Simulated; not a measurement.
# O8K4As4, PBE: a self-consistent calculation at fixed positions

Program: an electronic-structure code (development build), plane waves with its own PAW datasets. The cell is strained, with displaced atoms. It was generated, and needn't be a real material.

## Input

Lengths are in Å, energies in eV and positions fractional. Keys for the starting density, mixing and convergence are left out.

```yaml
crystal:
  lattice:
    - [7.034717, 0.087478, -0.038707]
    - [0.091503, 7.32827, -0.044207]
    - [-0.029184, -0.031865, 5.308495]
  atoms:
    - { symbol: O, position: [0.301076, 0.046931, 0.246666] }
    - { symbol: O, position: [0.709421, 0.945681, 0.745392] }
    - { symbol: O, position: [0.250492, 0.425375, 0.787269] }
    - { symbol: O, position: [0.699766, 0.539617, 0.272425] }
    - { symbol: K, position: [0.355982, 0.403541, 0.239689] }
    - { symbol: K, position: [0.627245, 0.602549, 0.773669] }
    - { symbol: K, position: [0.372342, 0.11344, 0.740488] }
    - { symbol: K, position: [0.604145, 0.918635, 0.215158] }
    - { symbol: O, position: [0.255441, 0.721798, 0.013915] }
    - { symbol: O, position: [0.745082, 0.259765, 0.516076] }
    - { symbol: O, position: [0.747742, 0.232914, 0.051298] }
    - { symbol: O, position: [0.276868, 0.748394, 0.482929] }
    - { symbol: As, position: [0.116451, 0.870908, 0.224795] }
    - { symbol: As, position: [0.856102, 0.13188, 0.769017] }
    - { symbol: As, position: [0.170938, 0.658524, 0.759602] }
    - { symbol: As, position: [0.84736, 0.378252, 0.278578] }
kpoints:
  mp_grid: { grid: [3, 3, 4], shift: [0.5, 0.0, 0.0] }
magnetization:
  spin_polarized: false
scf:
  occupations: { method: fermi_dirac }
  lower_state_search: "off"
hamiltonian:
  pseudopotentials: { kind: paw }
  xc: pbe
basis:
  ecutwfc: 420
```

## Result

- Free energy: -30115.1780 eV per cell, -1882.1986 eV per atom (its zero depends on the PAW datasets)
- Energy extrapolated to zero smearing: -30115.1779 eV per cell
- Valence electrons: 144
- k-points at the start of the run: 19
- Spin: not polarised

Electrons near each atom are the smooth valence density's integral over a sphere (radii in Å: O 0.95, K 1.40, As 1.40). The spheres may overlap, only waves up to 11 Å⁻¹ are summed, and the values aren't ionic charges.

| Atom | Electrons |
|---|---|
| O 1 | 5.64 |
| O 2 | 5.73 |
| O 3 | 5.68 |
| O 4 | 5.95 |
| K 5 | 7.91 |
| K 6 | 7.87 |
| K 7 | 7.91 |
| K 8 | 7.95 |
| O 9 | 6.07 |
| O 10 | 5.88 |
| O 11 | 5.84 |
| O 12 | 5.72 |
| As 13 | 14.54 |
| As 14 | 15.22 |
| As 15 | 16.24 |
| As 16 | 16.47 |

Long-wave Fourier components of the smooth valence density, as the integral over the cell of the density times exp(-iG·r), in electrons:

| h k l | d, Å | Re | Im |
|---|---|---|---|
| 0 1 0 | 7.326 | 0.76 | -0.27 |
| 1 0 0 | 7.033 | 4.41 | -0.74 |
| 0 0 1 | 5.308 | 4.80 | -1.99 |
| 1 1 0 | 5.138 | 33.3 | 0.97 |
| 1 -1 0 | 5.012 | -31.6 | 1.32 |
| 0 1 -1 | 4.323 | 3.77 | 1.09 |
| 0 1 1 | 4.274 | 1.85 | 4.74 |
| 1 0 -1 | 4.259 | -1.23 | -3.31 |
| 1 0 1 | 4.215 | 2.49 | -3.60 |
| 1 1 -1 | 3.722 | 26.7 | 6.85 |
| 0 2 0 | 3.663 | -1.77 | -0.14 |
| 1 1 1 | 3.662 | -23.5 | 5.76 |
| 1 -1 1 | 3.645 | -26.5 | 5.83 |
| 1 -1 -1 | 3.643 | 31.2 | 2.08 |

This state isn't known to be the ground state.
